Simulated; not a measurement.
# Ag4Sm2, PBE: a self-consistent calculation at fixed positions

Program: an electronic-structure code (development build), plane waves with its own PAW datasets. The cell is a known structure type with other elements put in, then strained and with its atoms displaced. It was generated, and needn't be a real material.

## Input

Lengths are in Å, energies in eV and positions fractional. Keys for the starting density, mixing and convergence are left out.

```yaml
crystal:
  lattice:
    - [0.013431, 3.997384, 4.008586]
    - [4.061496, -0.026337, 4.048354]
    - [4.097766, 4.073422, -0.062607]
  atoms:
    - { symbol: Ag, position: [0.66894, 0.677557, 0.57777] }
    - { symbol: Ag, position: [0.137134, 0.621789, 0.624576] }
    - { symbol: Ag, position: [0.565837, 0.567397, 0.117472] }
    - { symbol: Ag, position: [0.628955, 0.100593, 0.654888] }
    - { symbol: Sm, position: [0.002268, 0.958878, 0.984296] }
    - { symbol: Sm, position: [0.178898, 0.303819, 0.282518] }
kpoints:
  mp_grid: { grid: [4, 4, 4], shift: [0.5, 0.5, 0.0] }
magnetization:
  spin_polarized: false
scf:
  occupations: { method: fermi_dirac }
  lower_state_search: "off"
hamiltonian:
  pseudopotentials: { kind: paw }
  xc: pbe
basis:
  ecutwfc: 420
```

## Result

- Free energy: -46842.4083 eV per cell, -7807.0681 eV per atom (its zero depends on the PAW datasets)
- Energy extrapolated to zero smearing: -46841.6027 eV per cell
- Valence electrons: 108
- k-points at the start of the run: 32
- Spin: not polarised

Electrons near each atom are the smooth valence density's integral over a sphere (radii in Å: Ag 1.40, Sm 1.40). The spheres may overlap, only waves up to 11 Å⁻¹ are summed, and the values aren't ionic charges.

| Atom | Electrons |
|---|---|
| Ag 1 | 18.22 |
| Ag 2 | 18.14 |
| Ag 3 | 18.16 |
| Ag 4 | 18.14 |
| Sm 5 | 13.74 |
| Sm 6 | 13.77 |

Long-wave Fourier components of the smooth valence density, as its integral over the cell times exp(-iG·r), in electrons:

| h k l | d, Å | Re | Im |
|---|---|---|---|
| 0 0 1 | 4.756 | -13.1 | 10.6 |
| 0 1 0 | 4.700 | -12.6 | 14.3 |
| 1 1 1 | 4.659 | 2.77 | -13.8 |
| 1 0 0 | 4.638 | -5.80 | 8.74 |
| 0 1 1 | 4.073 | -4.72 | 8.37 |
| 1 1 0 | 4.059 | 0.18 | 7.96 |
| 1 0 1 | 4.047 | -7.59 | -2.75 |
| 0 1 -1 | 2.903 | 15.4 | -14.7 |
| 1 1 2 | 2.888 | 19.1 | -11.5 |
| 1 0 -1 | 2.883 | 13.4 | -3.54 |
| 1 2 1 | 2.867 | 9.57 | 18.0 |
| 1 -1 0 | 2.854 | 13.9 | 7.69 |
| 2 1 1 | 2.830 | 10.3 | 23.7 |
| 0 1 2 | 2.471 | 18.2 | 29.7 |

This state isn't known to be the ground state.
